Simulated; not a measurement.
# Gd2F2O2, r2SCANh: a self-consistent calculation at fixed positions

Program: an electronic-structure code (development build), plane waves with its own PAW datasets. The cell is a known structure type with other elements put in, at an estimated volume. It was generated, and needn't be a real material.

## Input

Lengths are in Å, energies in eV and positions fractional. Keys for the starting density, mixing and convergence are left out.

```yaml
crystal:
  lattice:
    - [2.012497, 3.485745, 0.0]
    - [-2.012497, 3.485745, 0.0]
    - [0.0, -2.32383, 6.693426]
  atoms:
    - { symbol: Gd, position: [0.24216, 0.24216, 0.72648], spin: -7.0 }
    - { symbol: Gd, position: [0.75784, 0.75784, 0.27352], spin: 7.0 }
    - { symbol: F, position: [0.36998, 0.36998, 0.10994], spin: 0.0 }
    - { symbol: F, position: [0.63002, 0.63002, 0.89006], spin: 0.0 }
    - { symbol: O, position: [0.12227, 0.12227, 0.36681], spin: 0.0 }
    - { symbol: O, position: [0.87773, 0.87773, 0.63319], spin: 0.0 }
kpoints:
  mp_grid: { grid: [3, 3, 2], shift: [0, 0, 0] }
magnetization:
  spin_polarized: true
scf:
  occupations: { method: fermi_dirac }
hamiltonian:
  pseudopotentials: { kind: paw }
  xc: r2scanh
basis:
  ecutwfc: 500
```

## Result

The hybrid ran on the mesh above. Its free energy and density were then corrected to a 5×5×3 mesh, by adding the change that an r2SCAN run showed between the two meshes.

- Free energy: -21459.9692 eV per cell, -3576.6615 eV per atom (its zero depends on the PAW datasets)
- Valence electrons: 62
- k-points at the start of the run: 8
- Spin: collinear
- Total spin moment of the cell: about 0.0 μB

Electrons near each atom are the smooth valence density's integral over a sphere (radii in Å: Gd 1.40, F 0.96, O 0.95). The spheres may overlap, only waves up to 11 Å⁻¹ are summed, and the values aren't ionic charges. The spin moments are the program's own, from other spheres that don't overlap.

| Atom | Electrons | Spin moment, μB |
|---|---|---|
| Gd 1 | 15.50 | -6.92 |
| Gd 2 | 15.50 | 6.92 |
| F 3 | 6.75 | 0.00 |
| F 4 | 6.75 | 0.00 |
| O 5 | 5.70 | -0.02 |
| O 6 | 5.70 | 0.02 |

Long-wave Fourier components of the smooth valence density, as its integral over the cell times exp(-iG·r), in electrons:

| h k l | d, Å | Re | Im |
|---|---|---|---|
| 0 0 1 | 6.693 | -2.02 | 0.00 |
| 0 1 0 | 3.434 | 0.29 | 0.00 |
| 1 0 0 | 3.434 | 0.29 | 0.00 |
| 1 1 -1 | 3.434 | 0.29 | 0.00 |
| 0 0 2 | 3.347 | -20.5 | 0.00 |
| 0 1 -1 | 3.293 | -22.6 | 0.00 |
| 1 0 -1 | 3.293 | -22.6 | 0.00 |
| 1 1 0 | 3.293 | -22.6 | 0.00 |
| 0 1 1 | 2.863 | -0.12 | 0.00 |
| 1 0 1 | 2.863 | -0.12 | 0.00 |
| 1 1 -2 | 2.863 | -0.12 | 0.00 |
| 0 1 -2 | 2.632 | 4.13 | 0.00 |
| 1 0 -2 | 2.632 | 4.13 | 0.00 |
| 1 1 1 | 2.632 | 4.13 | 0.00 |

This state isn't known to be the ground state.
